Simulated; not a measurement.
# Cu4Pb2O4, r2SCAN with spin-orbit coupling: a self-consistent calculation at fixed positions

Program: an electronic-structure code (development build), plane waves with its own PAW datasets. The cell is strained, with displaced atoms. It was generated, and needn't be a real material.

## Input

Lengths are in Å, energies in eV and positions fractional. Keys for the starting density, mixing and convergence are left out.

```yaml
crystal:
  lattice:
    - [4.115873, 4.228203, 0.025808]
    - [3.969247, -4.082761, -0.027044]
    - [4.005516, 0.043823, -4.351108]
  atoms:
    - { symbol: Cu, position: [0.996199, 0.976117, 0.039756] }
    - { symbol: Cu, position: [0.994608, 0.018633, 0.506785] }
    - { symbol: Pb, position: [0.391574, 0.647257, 0.73001] }
    - { symbol: Pb, position: [0.665407, 0.374846, 0.302481] }
    - { symbol: O, position: [0.348144, 0.968076, 0.790283] }
    - { symbol: O, position: [0.004977, 0.6627, 0.731877] }
    - { symbol: O, position: [0.606278, 0.986599, 0.239661] }
    - { symbol: O, position: [0.031052, 0.377926, 0.272014] }
    - { symbol: Cu, position: [0.551515, 0.975013, 0.014043] }
    - { symbol: Cu, position: [0.92831, 0.499553, 0.553049] }
kpoints:
  mp_grid: { grid: [4, 4, 4], shift: [0.0, 0.5, 0.5] }
magnetization:
  noncollinear: true
  spin_orbit: true
scf:
  occupations: { method: fermi_dirac, width: 0.017 }
hamiltonian:
  pseudopotentials: { kind: paw_fr }
  xc: r2scan
basis:
  ecutwfc: 500
```

## Result

- Free energy: -52561.4889 eV per cell, -5256.1489 eV per atom (its zero depends on the PAW datasets)
- Energy extrapolated to zero smearing: -52561.4889 eV per cell
- Valence electrons: 128
- k-points at the start of the run: 32
- Spin: spinor wavefunctions, with every site's spin moment under 0.01 μB

Electrons near each atom are the smooth valence density's integral over a sphere (radii in Å: Cu 1.40, Pb 1.40, O 0.95). The spheres may overlap, only waves up to 11 Å⁻¹ are summed, and the values aren't ionic charges.

| Atom | Electrons |
|---|---|
| Cu 1 | 18.59 |
| Cu 2 | 19.14 |
| Pb 3 | 12.19 |
| Pb 4 | 12.10 |
| O 5 | 5.74 |
| O 6 | 5.71 |
| O 7 | 5.96 |
| O 8 | 5.78 |
| Cu 9 | 19.72 |
| Cu 10 | 18.79 |

Long-wave Fourier components of the smooth valence density, as the integral over the cell of the density times exp(-iG·r), in electrons:

| h k l | d, Å | Re | Im |
|---|---|---|---|
| 1 0 0 | 4.916 | 22.7 | 14.0 |
| 1 0 1 | 4.848 | -10.4 | -3.42 |
| 0 1 1 | 4.770 | 14.5 | -0.15 |
| 0 1 0 | 4.756 | 23.3 | 6.50 |
| 0 0 1 | 4.350 | -3.80 | 0.93 |
| 1 -1 0 | 4.153 | -12.8 | 0.99 |
| 1 1 1 | 4.040 | -3.36 | 11.3 |
| 1 -1 -1 | 3.023 | -1.75 | 13.9 |
| 1 -1 1 | 2.985 | 0.57 | 5.06 |
| 1 1 0 | 2.972 | 4.43 | -6.31 |
| 2 0 1 | 2.949 | -25.3 | -15.8 |
| 1 1 2 | 2.949 | 2.92 | 5.40 |
| 0 2 1 | 2.846 | 23.3 | 6.84 |
| 1 0 -1 | 2.618 | -37.6 | -4.70 |

This state isn't known to be the ground state.
